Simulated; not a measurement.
# CaI2, PBE: a self-consistent calculation at fixed positions

Program: an electronic-structure code (development build), plane waves with its own PAW datasets. The cell is strained, with displaced atoms. It was generated, and needn't be a real material.

## Input

Lengths are in Å, energies in eV and positions fractional. Keys for the starting density, mixing and convergence are left out.

```yaml
crystal:
  lattice:
    - [2.235548, 3.900122, 0.005221]
    - [-2.239416, 3.902355, 0.001705]
    - [0.005461, 0.006212, 6.959053]
  atoms:
    - { symbol: Ca, position: [0.960696, 0.976857, 0.992623] }
    - { symbol: I, position: [0.313582, 0.341976, 0.245179] }
    - { symbol: I, position: [0.709332, 0.693268, 0.753943] }
kpoints:
  mp_grid: { grid: [5, 5, 3], shift: [0.0, 0.5, 0.0] }
magnetization:
  spin_polarized: false
scf:
  occupations: { method: fermi_dirac }
  lower_state_search: "off"
hamiltonian:
  pseudopotentials: { kind: paw }
  xc: pbe
basis:
  ecutwfc: 420
```

## Result

- Free energy: -16847.1529 eV per cell, -5615.7176 eV per atom (its zero depends on the PAW datasets)
- Energy extrapolated to zero smearing: -16847.1529 eV per cell
- Valence electrons: 44
- k-points at the start of the run: 38
- Spin: not polarised

Electrons near each atom are the smooth valence density's integral over a sphere (radii in Å: Ca 1.40, I 1.40). The spheres may overlap, only waves up to 11 Å⁻¹ are summed, and the values aren't ionic charges.

| Atom | Electrons |
|---|---|
| Ca 1 | 8.49 |
| I 2 | 15.15 |
| I 3 | 15.20 |

Long-wave Fourier components of the smooth valence density, as its integral over the cell times exp(-iG·r), in electrons:

| h k l | d, Å | Re | Im |
|---|---|---|---|
| 0 0 1 | 6.959 | 9.39 | 0.38 |
| 1 1 0 | 3.901 | -10.8 | 5.73 |
| 0 1 0 | 3.884 | -4.35 | 2.21 |
| 1 0 0 | 3.880 | -1.38 | 2.22 |
| 0 0 2 | 3.479 | -16.5 | 0.45 |
| 1 1 1 | 3.406 | 20.8 | -0.17 |
| 1 1 -1 | 3.400 | -10.4 | 5.20 |
| 1 0 1 | 3.392 | -15.5 | 3.29 |
| 0 1 -1 | 3.392 | 25.7 | -1.61 |
| 0 1 1 | 3.390 | -14.1 | 3.38 |
| 1 0 -1 | 3.386 | 26.9 | -0.34 |
| 1 1 2 | 2.599 | 17.3 | -0.06 |
| 1 1 -2 | 2.594 | 16.1 | -0.67 |
| 1 0 2 | 2.593 | 9.24 | 1.34 |

This state isn't known to be the ground state.
